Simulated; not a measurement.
# SiOH2, a composed functional: a self-consistent calculation at fixed positions

Program: an electronic-structure code (development build), plane waves with its own PAW datasets. The system is an isolated atom, molecule or cluster in a periodic box.

## Input

Lengths are in Å, energies in eV and positions fractional. Keys for the starting density, mixing and convergence are left out.

```yaml
crystal:
  lattice:
    - [13.32249, 0.0, 0.0]
    - [0.0, 12.501159, 0.0]
    - [0.0, 0.0, 13.16331]
  atoms:
    - { symbol: Si, position: [0.489069083, 0.489017667, 0.497467468] }
    - { symbol: O, position: [0.411612658, 0.438655789, 0.583409806] }
    - { symbol: H, position: [0.446650122, 0.561344211, 0.416590194] }
    - { symbol: H, position: [0.588387342, 0.463534001, 0.50949808] }
kpoints:
  mp_grid: { grid: [1, 1, 1], shift: [0.0, 0.0, 0.0] }
magnetization:
  spin_polarized: false
scf:
  occupations: { method: cold, width: 0.0128 }
  lower_state_search: "off"
hamiltonian:
  pseudopotentials: { kind: paw }
  xc: { exchange: { pbe: 0.35, rpbe: 0.65 }, correlation: pbe }
basis:
  ecutwfc: 420
```

## Result

- Free energy: -1236.5574 eV per cell, -309.1394 eV per atom (its zero depends on the PAW datasets)
- Energy extrapolated to zero smearing: -1236.5574 eV per cell
- Valence electrons: 12
- k-points at the start of the run: 1
- Spin: not polarised

Electrons near each atom are the smooth valence density's integral over a sphere (radii in Å: Si 1.40, O 0.95, H 0.66). The spheres may overlap, only waves up to 11 Å⁻¹ are summed, and the values aren't ionic charges.

| Atom | Electrons |
|---|---|
| Si 1 | 4.35 |
| O 2 | 5.57 |
| H 3 | 0.70 |
| H 4 | 0.78 |

Long-wave Fourier components of the smooth valence density, as its integral over the cell times exp(-iG·r), in electrons:

| h k l | d, Å | Re | Im |
|---|---|---|---|
| 1 0 0 | 13.322 | -10.4 | -3.40 |
| 0 0 1 | 13.163 | -10.6 | 2.71 |
| 0 1 0 | 12.501 | -11.0 | -2.47 |
| 1 0 1 | 9.364 | 10.7 | 0.63 |
| 1 0 -1 | 9.364 | 7.77 | 5.04 |
| 1 1 0 | 9.116 | 8.55 | 5.10 |
| 1 -1 0 | 9.116 | 10.6 | 1.01 |
| 0 1 1 | 9.065 | 11.1 | -0.31 |
| 0 1 -1 | 9.065 | 8.34 | 4.59 |
| 1 1 1 | 7.494 | -10.1 | -2.98 |
| 1 1 -1 | 7.494 | -5.13 | -5.66 |
| 1 -1 1 | 7.494 | -9.46 | 1.88 |
| 1 -1 -1 | 7.494 | -9.19 | -3.42 |
| 2 0 0 | 6.661 | 6.44 | 5.49 |

This state isn't known to be the ground state.
